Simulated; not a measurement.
# Mn3Sn3Ir3, r2SCAN +U: a self-consistent calculation at fixed positions

Program: an electronic-structure code (development build), plane waves with its own PAW datasets. The cell is a slab in vacuum. It was generated, and needn't be a real material.

## Input

Lengths are in Å, energies in eV and positions fractional. Keys for the starting density, mixing and convergence are left out.

```yaml
crystal:
  lattice:
    - [4.447446, 0.0, 0.0]
    - [-0.045057, -4.361727, 0.0]
    - [0.0, 0.0, 20.12508]
  atoms:
    - { symbol: Mn, position: [0.102107, 0.875929, 0.040474], spin: 4.5 }
    - { symbol: Mn, position: [0.670955, 0.325262, 0.186314], spin: 4.5 }
    - { symbol: Mn, position: [0.111267, 0.864766, 0.345741], spin: 4.5 }
    - { symbol: Sn, position: [0.097144, 0.38165, 0.11304] }
    - { symbol: Sn, position: [0.645436, 0.895935, 0.268273] }
    - { symbol: Sn, position: [0.01803, 0.402196, 0.426376] }
    - { symbol: Ir, position: [0.611385, 0.442135, 0.028092], spin: 1.0 }
    - { symbol: Ir, position: [0.115757, 0.879639, 0.192503], spin: 1.0 }
    - { symbol: Ir, position: [0.61268, 0.432759, 0.351681], spin: 1.0 }
kpoints:
  mp_grid: { grid: [4, 4, 1], shift: [0.5, 0.5, 0.0] }
magnetization:
  spin_polarized: true
scf:
  occupations: { method: fermi_dirac }
hamiltonian:
  pseudopotentials: { kind: paw }
  xc: r2scan
  hubbard:
    projectors: all-electron-ortho-atomic
    sites:
      - { species: Ir, l: d, u_eff: 3.4 }
      - { species: Mn, l: d, u_eff: 6.34 }
basis:
  ecutwfc: 500
```

## Result

- Free energy: -65657.6832 eV per cell, -7295.2981 eV per atom (its zero depends on the PAW datasets)
- Energy extrapolated to zero smearing: -65657.6222 eV per cell
- Valence electrons: 138
- k-points at the start of the run: 8
- Spin: collinear
- Total spin moment of the cell: about 15.7 μB

Electrons near each atom are the smooth valence density's integral over a sphere (radii in Å: Mn 1.40, Sn 1.40, Ir 1.40). The spheres may overlap, only waves up to 11 Å⁻¹ are summed, and the values aren't ionic charges. The spin moments are the program's own, from other spheres that don't overlap.

| Atom | Electrons | Spin moment, μB |
|---|---|---|
| Mn 1 | 13.75 | 4.61 |
| Mn 2 | 14.01 | 4.41 |
| Mn 3 | 13.91 | 4.55 |
| Sn 4 | 12.59 | -0.04 |
| Sn 5 | 12.58 | -0.05 |
| Sn 6 | 12.42 | -0.01 |
| Ir 7 | 15.73 | 0.93 |
| Ir 8 | 16.09 | 0.08 |
| Ir 9 | 16.13 | 0.14 |

Long-wave Fourier components of the smooth valence density, as the integral over the cell of the density times exp(-iG·r), in electrons:

| h k l | d, Å | Re | Im |
|---|---|---|---|
| 0 0 1 | 20.125 | 20.7 | -90.6 |
| 0 0 2 | 10.062 | -7.24 | -4.22 |
| 0 0 3 | 6.708 | 19.7 | -24.3 |
| 0 0 4 | 5.031 | -6.22 | -7.15 |
| 1 0 0 | 4.447 | 15.8 | 5.09 |
| 0 1 0 | 4.362 | -11.6 | -0.91 |
| 1 0 1 | 4.342 | 5.05 | -10.9 |
| 1 0 -1 | 4.342 | -6.07 | 5.37 |
| 0 1 1 | 4.263 | 2.94 | -0.34 |
| 0 1 -1 | 4.263 | -1.07 | 0.26 |
| 1 0 2 | 4.068 | 2.53 | -14.3 |
| 1 0 -2 | 4.068 | 14.9 | -2.56 |
| 0 0 5 | 4.025 | 25.6 | -0.80 |
| 0 1 2 | 4.002 | -26.3 | -11.7 |

This state isn't known to be the ground state.
